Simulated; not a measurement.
# ZrS2, r2SCAN: a self-consistent calculation at fixed positions

Program: an electronic-structure code (development build), plane waves with its own PAW datasets. The cell is a known structure type with other elements put in, then strained and with its atoms displaced. It was generated, and needn't be a real material.

## Input

Lengths are in Å, energies in eV and positions fractional. Keys for the starting density, mixing and convergence are left out.

```yaml
crystal:
  lattice:
    - [1.732847, 3.023731, -0.011373]
    - [-1.795108, 3.059677, -0.036467]
    - [0.040912, -0.045031, 5.851541]
  atoms:
    - { symbol: Zr, position: [0.979935, 0.012813, 0.0061] }
    - { symbol: S, position: [0.297335, 0.336087, 0.268681] }
    - { symbol: S, position: [0.648367, 0.663382, 0.744861] }
kpoints:
  mp_grid: { grid: [6, 6, 3], shift: [0.5, 0.0, 0.0] }
magnetization:
  spin_polarized: false
scf:
  occupations: { method: fermi_dirac, width: 0.1266 }
  lower_state_search: "off"
hamiltonian:
  pseudopotentials: { kind: paw }
  xc: r2scan
basis:
  ecutwfc: 500
```

## Result

- Free energy: -6011.8222 eV per cell, -2003.9407 eV per atom (its zero depends on the PAW datasets)
- Energy extrapolated to zero smearing: -6011.8208 eV per cell
- Valence electrons: 24
- k-points at the start of the run: 54
- Spin: not polarised

Electrons near each atom are the smooth valence density's integral over a sphere (radii in Å: Zr 1.40, S 1.32). The spheres may overlap, only waves up to 11 Å⁻¹ are summed, and the values aren't ionic charges.

| Atom | Electrons |
|---|---|
| Zr 1 | 10.07 |
| S 2 | 5.44 |
| S 3 | 5.45 |

Long-wave Fourier components of the smooth valence density, as its integral over the cell times exp(-iG·r), in electrons:

| h k l | d, Å | Re | Im |
|---|---|---|---|
| 0 0 1 | 5.851 | 8.80 | -0.34 |
| 0 1 0 | 3.078 | 3.13 | -0.50 |
| 1 1 0 | 3.041 | 3.06 | -0.24 |
| 1 0 0 | 3.025 | 3.45 | 0.32 |
| 0 0 2 | 2.925 | 0.66 | -0.01 |
| 0 1 -1 | 2.747 | 9.23 | -0.04 |
| 1 1 -1 | 2.715 | 1.63 | -0.35 |
| 0 1 1 | 2.702 | 1.48 | -0.47 |
| 1 0 1 | 2.692 | 1.39 | -0.04 |
| 1 0 -1 | 2.682 | 8.83 | 1.66 |
| 1 1 1 | 2.682 | 8.74 | 0.52 |
| 0 1 -2 | 2.142 | 4.71 | 0.10 |
| 1 1 -2 | 2.124 | 4.72 | 0.74 |
| 1 0 2 | 2.107 | 4.50 | 0.26 |

This state isn't known to be the ground state.
